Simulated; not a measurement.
# SrCl2, PBE: a self-consistent calculation at fixed positions

Program: an electronic-structure code (development build), plane waves with its own PAW datasets. The cell matches entry 1010899 of the Crystallography Open Database, at 0.978 times its volume per atom.

## Input

Lengths are in Å, energies in eV and positions fractional. Keys for the starting density, mixing and convergence are left out.

```yaml
crystal:
  lattice:
    - [0.0, 3.474423, 3.474423]
    - [3.474423, 0.0, 3.474423]
    - [3.474423, 3.474423, 0.0]
  atoms:
    - { symbol: Sr, position: [0.0, 0.0, 0.0] }
    - { symbol: Cl, position: [0.25, 0.25, 0.25] }
    - { symbol: Cl, position: [0.75, 0.75, 0.75] }
kpoints:
  mp_grid: { grid: [5, 5, 5], shift: [0.0, 0.0, 0.0] }
magnetization:
  spin_polarized: false
scf:
  occupations: { method: fermi_dirac }
  lower_state_search: "off"
hamiltonian:
  pseudopotentials: { kind: paw }
  xc: pbe
basis:
  ecutwfc: 420
```

## Result

- Free energy: -5710.7171 eV per cell, -1903.5724 eV per atom (its zero depends on the PAW datasets)
- Energy extrapolated to zero smearing: -5710.7171 eV per cell
- Valence electrons: 24
- k-points at the start of the run: 10
- Spin: not polarised

Electrons near each atom are the smooth valence density's integral over a sphere (radii in Å: Sr 1.40, Cl 1.28). The spheres may overlap, only waves up to 11 Å⁻¹ are summed, and the values aren't ionic charges.

| Atom | Electrons |
|---|---|
| Sr 1 | 7.97 |
| Cl 2 | 6.27 |
| Cl 3 | 6.27 |

Long-wave Fourier components of the smooth valence density, as its integral over the cell times exp(-iG·r), in electrons:

| h k l | d, Å | Re | Im |
|---|---|---|---|
| 0 1 0 | 4.012 | 6.10 | 0.00 |
| 1 0 0 | 4.012 | 6.10 | 0.00 |
| 0 0 1 | 4.012 | 6.10 | 0.00 |
| 1 1 1 | 4.012 | 6.10 | 0.00 |
| 0 1 1 | 3.474 | -3.17 | 0.00 |
| 1 0 1 | 3.474 | -3.17 | 0.00 |
| 1 1 0 | 3.474 | -3.17 | 0.00 |
| 1 -1 0 | 2.457 | 8.50 | 0.00 |
| 0 1 -1 | 2.457 | 8.50 | 0.00 |
| 1 0 -1 | 2.457 | 8.50 | 0.00 |
| 1 2 1 | 2.457 | 8.50 | 0.00 |
| 2 1 1 | 2.457 | 8.50 | 0.00 |
| 1 1 2 | 2.457 | 8.50 | 0.00 |
| 0 2 1 | 2.095 | 2.59 | 0.00 |

This state isn't known to be the ground state.
